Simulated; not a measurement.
# Ir4Cu4Y2, a composed functional: a self-consistent calculation at fixed positions

Program: an electronic-structure code (development build), plane waves with its own PAW datasets. The cell is a known structure type with other elements put in, then strained and with its atoms displaced. It was generated, and needn't be a real material.

## Input

Lengths are in Å, energies in eV and positions fractional. Keys for the starting density, mixing and convergence are left out.

```yaml
crystal:
  lattice:
    - [0.021298, 5.231164, 3.211915]
    - [-0.148368, -5.023293, 2.877681]
    - [5.657847, -0.004562, -3.164466]
  atoms:
    - { symbol: Ir, position: [0.776728, 0.515633, 0.015617] }
    - { symbol: Ir, position: [0.993665, 0.768681, 0.515535] }
    - { symbol: Ir, position: [0.229755, 0.492163, 0.993313] }
    - { symbol: Ir, position: [0.016659, 0.269319, 0.50335] }
    - { symbol: Cu, position: [0.716508, 0.812984, 0.233326] }
    - { symbol: Cu, position: [0.047205, 0.438183, 0.25064] }
    - { symbol: Cu, position: [0.307626, 0.22262, 0.749918] }
    - { symbol: Cu, position: [0.940136, 0.563774, 0.765089] }
    - { symbol: "Y", position: [0.367686, 0.114929, 0.254807] }
    - { symbol: "Y", position: [0.644201, 0.899005, 0.75768] }
kpoints:
  mp_grid: { grid: [4, 4, 3], shift: [0.0, 0.0, 0.5] }
magnetization:
  spin_polarized: false
scf:
  occupations: { method: fermi_dirac }
  lower_state_search: "off"
hamiltonian:
  pseudopotentials: { kind: paw }
  xc:
    exchange: { pbe: { weight: 1.0, kappa: 0.519, mu: 0.1905 } }
    correlation: pbe
basis:
  ecutwfc: 420
```

## Result

- Free energy: -81600.3953 eV per cell, -8160.0395 eV per atom (its zero depends on the PAW datasets)
- Energy extrapolated to zero smearing: -81600.2145 eV per cell
- Valence electrons: 166
- k-points at the start of the run: 26
- Spin: not polarised

Electrons near each atom are the smooth valence density's integral over a sphere (radii in Å: Ir 1.40, Cu 1.40, Y 1.40). The spheres may overlap, only waves up to 11 Å⁻¹ are summed, and the values aren't ionic charges.

| Atom | Electrons |
|---|---|
| Ir 1 | 16.50 |
| Ir 2 | 16.34 |
| Ir 3 | 16.30 |
| Ir 4 | 16.48 |
| Cu 5 | 19.76 |
| Cu 6 | 19.79 |
| Cu 7 | 19.87 |
| Cu 8 | 19.77 |
| Y 9 | 8.68 |
| Y 10 | 8.70 |

Long-wave Fourier components of the smooth valence density, as its integral over the cell times exp(-iG·r), in electrons:

| h k l | d, Å | Re | Im |
|---|---|---|---|
| 0 0 1 | 5.588 | 3.58 | 0.92 |
| 1 -1 0 | 5.116 | 2.87 | 0.04 |
| 1 0 -1 | 4.890 | -33.5 | 4.66 |
| 1 0 0 | 4.815 | 43.7 | 1.41 |
| 0 1 -1 | 4.719 | -36.1 | 5.50 |
| 0 1 0 | 4.528 | -36.5 | -0.69 |
| 1 -1 1 | 3.844 | 21.3 | 2.10 |
| 1 -1 -1 | 3.707 | -27.6 | -1.62 |
| 1 0 -2 | 3.093 | 6.19 | -2.63 |
| 0 1 -2 | 3.085 | -13.2 | 4.06 |
| 1 1 -1 | 3.038 | 0.11 | 0.13 |
| 1 0 1 | 3.036 | -4.64 | 1.69 |
| 2 -1 0 | 2.963 | -21.3 | -0.24 |
| 2 -1 -1 | 2.947 | -36.4 | -1.88 |

This state isn't known to be the ground state.
